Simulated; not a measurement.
# Sc3AgN4, PBE: a self-consistent calculation at fixed positions

Program: an electronic-structure code (development build), plane waves with its own PAW datasets. The cell is a crystal's, with a point defect. It was generated, and needn't be a real material.

## Input

Lengths are in Å, energies in eV and positions fractional. Keys for the starting density, mixing and convergence are left out.

```yaml
crystal:
  lattice:
    - [-4.577071, -0.00092, -0.099073]
    - [0.099073, -0.160483, 4.620307]
    - [2.338992, 4.480469, 2.199207]
  atoms:
    - { symbol: Sc, position: [0.721044, 0.288569, 0.464012] }
    - { symbol: Ag, position: [0.210394, 0.741661, 0.483359] }
    - { symbol: Sc, position: [0.976331, 0.460559, 0.011603] }
    - { symbol: Sc, position: [0.421596, 0.001914, 0.939753] }
    - { symbol: "N", position: [0.030724, 0.028643, 0.974952] }
    - { symbol: "N", position: [0.504359, 0.475077, 0.010305] }
    - { symbol: "N", position: [0.796395, 0.779495, 0.50122] }
    - { symbol: "N", position: [0.243198, 0.254286, 0.483524] }
kpoints:
  mp_grid: { grid: [5, 4, 4], shift: [0.5, 0.0, 0.5] }
magnetization:
  spin_polarized: false
scf:
  occupations: { method: fermi_dirac }
  lower_state_search: "off"
hamiltonian:
  pseudopotentials: { kind: paw }
  xc: pbe
basis:
  ecutwfc: 420
```

## Result

- Free energy: -15540.4092 eV per cell, -1942.5511 eV per atom (its zero depends on the PAW datasets)
- Energy extrapolated to zero smearing: -15540.3615 eV per cell
- Valence electrons: 72
- k-points at the start of the run: 40
- Spin: not polarised

Electrons near each atom are the smooth valence density's integral over a sphere (radii in Å: Sc 1.40, Ag 1.40, N 1.02). The spheres may overlap, only waves up to 11 Å⁻¹ are summed, and the values aren't ionic charges.

| Atom | Electrons |
|---|---|
| Sc 1 | 9.92 |
| Ag 2 | 18.31 |
| Sc 3 | 9.92 |
| Sc 4 | 10.14 |
| N 5 | 4.90 |
| N 6 | 4.86 |
| N 7 | 4.78 |
| N 8 | 4.87 |

Long-wave Fourier components of the smooth valence density, as its integral over the cell times exp(-iG·r), in electrons:

| h k l | d, Å | Re | Im |
|---|---|---|---|
| 0 0 1 | 4.552 | -7.56 | -1.04 |
| 0 1 0 | 4.233 | -1.79 | 3.76 |
| 1 0 -1 | 4.091 | -3.81 | 6.29 |
| 1 0 0 | 4.083 | 4.39 | -10.2 |
| 0 1 1 | 4.001 | 0.97 | -5.81 |
| 1 -1 -1 | 3.319 | 6.41 | 1.26 |
| 1 1 0 | 3.179 | 7.19 | -1.48 |
| 1 -1 0 | 2.746 | -15.0 | -7.72 |
| 1 1 -1 | 2.670 | -15.9 | -6.47 |
| 1 -1 -2 | 2.622 | -15.9 | -0.39 |
| 0 1 -1 | 2.620 | 1.63 | -11.9 |
| 1 1 1 | 2.547 | -12.8 | -12.6 |
| 1 0 -2 | 2.532 | 1.77 | -4.60 |
| 1 0 1 | 2.526 | -0.98 | 1.82 |

This state isn't known to be the ground state.
